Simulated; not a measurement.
# WSr2O6Co, a composed functional: a self-consistent calculation at fixed positions

Program: an electronic-structure code (development build), plane waves with its own PAW datasets. The cell is a slab in vacuum. It was generated, and needn't be a real material.

## Input

Lengths are in Å, energies in eV and positions fractional. Keys for the starting density, mixing and convergence are left out.

```yaml
crystal:
  lattice:
    - [5.695413, 0.0, 0.0]
    - [2.581807, 4.932956, 0.0]
    - [0.0, 0.0, 20.55141311]
  atoms:
    - { symbol: W, position: [0.043773, 0.044729, 0.41359686] }
    - { symbol: Sr, position: [0.375261, 0.391432, 0.4703148] }
    - { symbol: Sr, position: [0.044844, 0.069839, 0.58640314] }
    - { symbol: O, position: [0.553201, 0.57721, 0.58096961] }
    - { symbol: O, position: [0.885432, 0.372768, 0.46112141] }
    - { symbol: O, position: [0.893925, 0.864584, 0.46452129] }
    - { symbol: O, position: [0.573648, 0.052874, 0.57753758] }
    - { symbol: O, position: [0.393659, 0.897936, 0.47231787] }
    - { symbol: O, position: [0.045276, 0.578411, 0.58476006] }
    - { symbol: Co, position: [0.728966, 0.715985, 0.52563829] }
kpoints:
  mp_grid: { grid: [4, 4, 1], shift: [0.5, 0.5, 0.0] }
magnetization:
  spin_polarized: false
scf:
  occupations: { method: cold, width: 0.1559 }
  lower_state_search: "off"
hamiltonian:
  pseudopotentials: { kind: paw }
  xc: { exchange: r2scan, correlation: pbesol }
efield:
  axis: 3
  dipole_correction: true
  amplitude: 0.047
basis:
  ecutwfc: 500
```

## Result

- Free energy: -26083.9809 eV per cell, -2608.3981 eV per atom (its zero depends on the PAW datasets)
- Energy extrapolated to zero smearing: -26083.9898 eV per cell
- Valence electrons: 87
- k-points at the start of the run: 8
- Spin: not polarised

Electrons near each atom are the smooth valence density's integral over a sphere (radii in Å: W 1.40, Sr 1.40, O 0.95, Co 1.39). The spheres may overlap, only waves up to 11 Å⁻¹ are summed, and the values aren't ionic charges.

| Atom | Electrons |
|---|---|
| W 1 | 12.50 |
| Sr 2 | 7.95 |
| Sr 3 | 7.90 |
| O 4 | 5.47 |
| O 5 | 5.68 |
| O 6 | 5.69 |
| O 7 | 5.48 |
| O 8 | 5.59 |
| O 9 | 5.48 |
| Co 10 | 17.06 |

Long-wave Fourier components of the smooth valence density, as its integral over the cell times exp(-iG·r), in electrons:

| h k l | d, Å | Re | Im |
|---|---|---|---|
| 0 0 1 | 20.551 | -79.5 | 3.85 |
| 0 0 2 | 10.276 | 59.7 | -6.46 |
| 0 0 3 | 6.851 | -34.2 | 6.69 |
| 0 0 4 | 5.138 | 10.5 | -4.00 |
| 1 0 0 | 5.046 | 9.25 | 11.4 |
| 0 1 0 | 4.933 | 7.52 | 11.1 |
| 1 0 1 | 4.901 | -11.0 | -16.2 |
| 1 0 -1 | 4.901 | -3.26 | -6.73 |
| 1 1 0 | 4.816 | -4.62 | -9.61 |
| 0 1 1 | 4.797 | -10.2 | -16.0 |
| 0 1 -1 | 4.797 | -1.50 | -6.63 |
| 1 1 1 | 4.689 | 4.50 | 2.49 |
| 1 1 -1 | 4.689 | 7.44 | 14.6 |
| 1 0 2 | 4.529 | 8.84 | 19.6 |

This state isn't known to be the ground state.
